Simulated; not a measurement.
# ScAu, PBE: a self-consistent calculation at fixed positions

Program: an electronic-structure code (development build), plane waves with its own PAW datasets. The cell is a known structure type with other elements put in, at an estimated volume. It was generated, and needn't be a real material.

## Input

Lengths are in Å, energies in eV and positions fractional. Keys for the starting density, mixing and convergence are left out.

```yaml
crystal:
  lattice:
    - [3.274184, 0.0, 0.0]
    - [0.0, 3.274184, 0.0]
    - [0.0, 0.0, 3.274184]
  atoms:
    - { symbol: Sc, position: [0.5, 0.5, 0.5] }
    - { symbol: Au, position: [0.0, 0.0, 0.0] }
kpoints:
  mp_grid: { grid: [6, 6, 6], shift: [0.5, 0.5, 0.5] }
magnetization:
  spin_polarized: false
scf:
  occupations: { method: fermi_dirac }
  lower_state_search: "off"
hamiltonian:
  pseudopotentials: { kind: paw }
  xc: pbe
basis:
  ecutwfc: 420
```

## Result

- Free energy: -15286.6275 eV per cell, -7643.3137 eV per atom (its zero depends on the PAW datasets)
- Energy extrapolated to zero smearing: -15286.6068 eV per cell
- Valence electrons: 30
- k-points at the start of the run: 10
- Spin: not polarised

Electrons near each atom are the smooth valence density's integral over a sphere (radii in Å: Sc 1.40, Au 1.40). The spheres may overlap, only waves up to 11 Å⁻¹ are summed, and the values aren't ionic charges.

| Atom | Electrons |
|---|---|
| Sc 1 | 9.70 |
| Au 2 | 18.05 |

Long-wave Fourier components of the smooth valence density, as its integral over the cell times exp(-iG·r), in electrons:

| h k l | d, Å | Re | Im |
|---|---|---|---|
| 0 0 1 | 3.274 | 5.82 | 0.00 |
| 0 1 0 | 3.274 | 5.82 | 0.00 |
| 1 0 0 | 3.274 | 5.82 | 0.00 |
| 0 1 1 | 2.315 | 13.6 | 0.00 |
| 0 1 -1 | 2.315 | 13.6 | 0.00 |
| 1 0 1 | 2.315 | 13.6 | 0.00 |
| 1 0 -1 | 2.315 | 13.6 | 0.00 |
| 1 1 0 | 2.315 | 13.6 | 0.00 |
| 1 -1 0 | 2.315 | 13.6 | 0.00 |
| 1 1 1 | 1.890 | 2.48 | 0.00 |
| 1 1 -1 | 1.890 | 2.48 | 0.00 |
| 1 -1 1 | 1.890 | 2.48 | 0.00 |
| 1 -1 -1 | 1.890 | 2.48 | 0.00 |
| 0 0 2 | 1.637 | 7.57 | 0.00 |

This state isn't known to be the ground state.
